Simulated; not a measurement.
# K2H6B6, a composed functional: a self-consistent calculation at fixed positions

Program: an electronic-structure code (development build), plane waves with its own PAW datasets. The cell is a known structure type with other elements put in, then strained and with its atoms displaced. It was generated, and needn't be a real material.

## Input

Lengths are in Å, energies in eV and positions fractional. Keys for the starting density, mixing and convergence are left out.

```yaml
crystal:
  lattice:
    - [0.054285, 4.598953, 4.747949]
    - [4.479141, 0.082428, 4.719806]
    - [4.55677, 4.648438, 0.0048]
  atoms:
    - { symbol: K, position: [0.25042, 0.248611, 0.24404] }
    - { symbol: K, position: [0.754906, 0.746516, 0.762693] }
    - { symbol: H, position: [0.762647, 0.24289, 0.226691] }
    - { symbol: H, position: [0.239207, 0.76106, 0.257435] }
    - { symbol: H, position: [0.25157, 0.738782, 0.74497] }
    - { symbol: H, position: [0.76657, 0.236207, 0.755639] }
    - { symbol: H, position: [0.236679, 0.230948, 0.752623] }
    - { symbol: H, position: [0.769416, 0.747244, 0.236774] }
    - { symbol: B, position: [0.880213, 0.138861, 0.116111] }
    - { symbol: B, position: [0.144924, 0.853569, 0.131] }
    - { symbol: B, position: [0.142051, 0.862945, 0.859789] }
    - { symbol: B, position: [0.866969, 0.132788, 0.864309] }
    - { symbol: B, position: [0.127456, 0.134001, 0.867374] }
    - { symbol: B, position: [0.859919, 0.88417, 0.130127] }
kpoints:
  mp_grid: { grid: [4, 4, 4], shift: [0.0, 0.0, 0.0] }
magnetization:
  spin_polarized: false
scf:
  occupations: { method: cold, width: 0.0178 }
  lower_state_search: "off"
hamiltonian:
  pseudopotentials: { kind: paw }
  xc: { exchange: { pbe: 0.87, b88: 0.13 }, correlation: lyp }
basis:
  ecutwfc: 420
```

## Result

- Free energy: -4110.4752 eV per cell, -293.6054 eV per atom (its zero depends on the PAW datasets)
- Energy extrapolated to zero smearing: -4110.4752 eV per cell
- Valence electrons: 42
- k-points at the start of the run: 36
- Spin: not polarised

Electrons near each atom are the smooth valence density's integral over a sphere (radii in Å: K 1.40, H 0.66, B 1.15). The spheres may overlap, only waves up to 11 Å⁻¹ are summed, and the values aren't ionic charges.

| Atom | Electrons |
|---|---|
| K 1 | 7.78 |
| K 2 | 7.78 |
| H 3 | 1.00 |
| H 4 | 0.93 |
| H 5 | 0.89 |
| H 6 | 1.01 |
| H 7 | 0.99 |
| H 8 | 0.88 |
| B 9 | 4.05 |
| B 10 | 3.69 |
| B 11 | 3.68 |
| B 12 | 3.94 |
| B 13 | 3.92 |
| B 14 | 3.71 |

Long-wave Fourier components of the smooth valence density, as its integral over the cell times exp(-iG·r), in electrons:

| h k l | d, Å | Re | Im |
|---|---|---|---|
| 1 1 1 | 5.366 | 9.11 | 0.07 |
| 0 0 1 | 5.359 | 10.9 | 0.33 |
| 1 0 0 | 5.277 | 10.1 | -0.22 |
| 0 1 0 | 5.236 | 9.64 | -0.10 |
| 1 1 0 | 4.731 | -2.85 | -0.39 |
| 1 0 1 | 4.581 | -3.20 | 0.97 |
| 0 1 1 | 4.489 | -3.12 | -0.06 |
| 2 1 1 | 3.303 | 11.9 | -0.58 |
| 0 1 -1 | 3.279 | 11.9 | -0.10 |
| 1 0 -1 | 3.265 | 12.0 | 0.22 |
| 1 1 2 | 3.254 | 11.8 | -0.50 |
| 1 2 1 | 3.248 | 11.9 | -0.41 |
| 1 -1 0 | 3.161 | 11.2 | 0.18 |
| 2 2 1 | 2.840 | 1.67 | -0.10 |

This state isn't known to be the ground state.
